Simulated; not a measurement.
# PtI, a composed functional with spin-orbit coupling: a self-consistent calculation at fixed positions

Program: an electronic-structure code (development build), plane waves with its own PAW datasets. The cell is a known structure type with other elements put in, at an estimated volume. It was generated, and needn't be a real material.

## Input

Lengths are in Å, energies in eV and positions fractional. Keys for the starting density, mixing and convergence are left out.

```yaml
crystal:
  lattice:
    - [4.575799, 0.0, 0.0]
    - [0.0, 4.575799, 0.0]
    - [0.0, 0.0, 4.575799]
  atoms:
    - { symbol: Pt, position: [0.0, 0.0, 0.0] }
    - { symbol: I, position: [0.5, 0.5, 0.5] }
kpoints:
  mp_grid: { grid: [2, 2, 2], shift: [0, 0, 0] }
magnetization:
  noncollinear: true
  spin_orbit: true
scf:
  occupations: { method: fermi_dirac }
hamiltonian:
  pseudopotentials: { kind: paw_fr }
  xc:
    exchange: pbe
    correlation: pbe
    exx: { coeff: 0.361, omega: 0.175 }
basis:
  ecutwfc: 420
```

## Result

The hybrid ran on the mesh above. Its free energy and density were then corrected to a 4×4×4 mesh, by adding the change that a PBE run showed between the two meshes.

- Free energy: -20038.2530 eV per cell, -10019.1265 eV per atom (its zero depends on the PAW datasets)
- Valence electrons: 35
- k-points at the start of the run: 4
- Spin: spinor wavefunctions, with every site's spin moment under 0.01 μB

Electrons near each atom are the smooth valence density's integral over a sphere (radii in Å: Pt 1.40, I 1.40). The spheres may overlap, only waves up to 11 Å⁻¹ are summed, and the values aren't ionic charges.

| Atom | Electrons |
|---|---|
| Pt 1 | 16.40 |
| I 2 | 14.96 |

Long-wave Fourier components of the smooth valence density, as its integral over the cell times exp(-iG·r), in electrons:

| h k l | d, Å | Re | Im |
|---|---|---|---|
| 0 0 1 | 4.576 | 0.89 | 0.00 |
| 0 1 0 | 4.576 | 0.89 | 0.00 |
| 1 0 0 | 4.576 | 0.89 | 0.00 |
| 0 1 1 | 3.236 | 22.3 | 0.00 |
| 0 1 -1 | 3.236 | 22.3 | 0.00 |
| 1 0 1 | 3.236 | 22.3 | 0.00 |
| 1 0 -1 | 3.236 | 22.3 | 0.00 |
| 1 1 0 | 3.236 | 22.3 | 0.00 |
| 1 -1 0 | 3.236 | 22.3 | 0.00 |
| 1 1 1 | 2.642 | 0.77 | 0.00 |
| 1 1 -1 | 2.642 | 0.77 | 0.00 |
| 1 -1 1 | 2.642 | 0.77 | 0.00 |
| 1 -1 -1 | 2.642 | 0.77 | 0.00 |
| 0 0 2 | 2.288 | 15.8 | 0.00 |

This state isn't known to be the ground state.
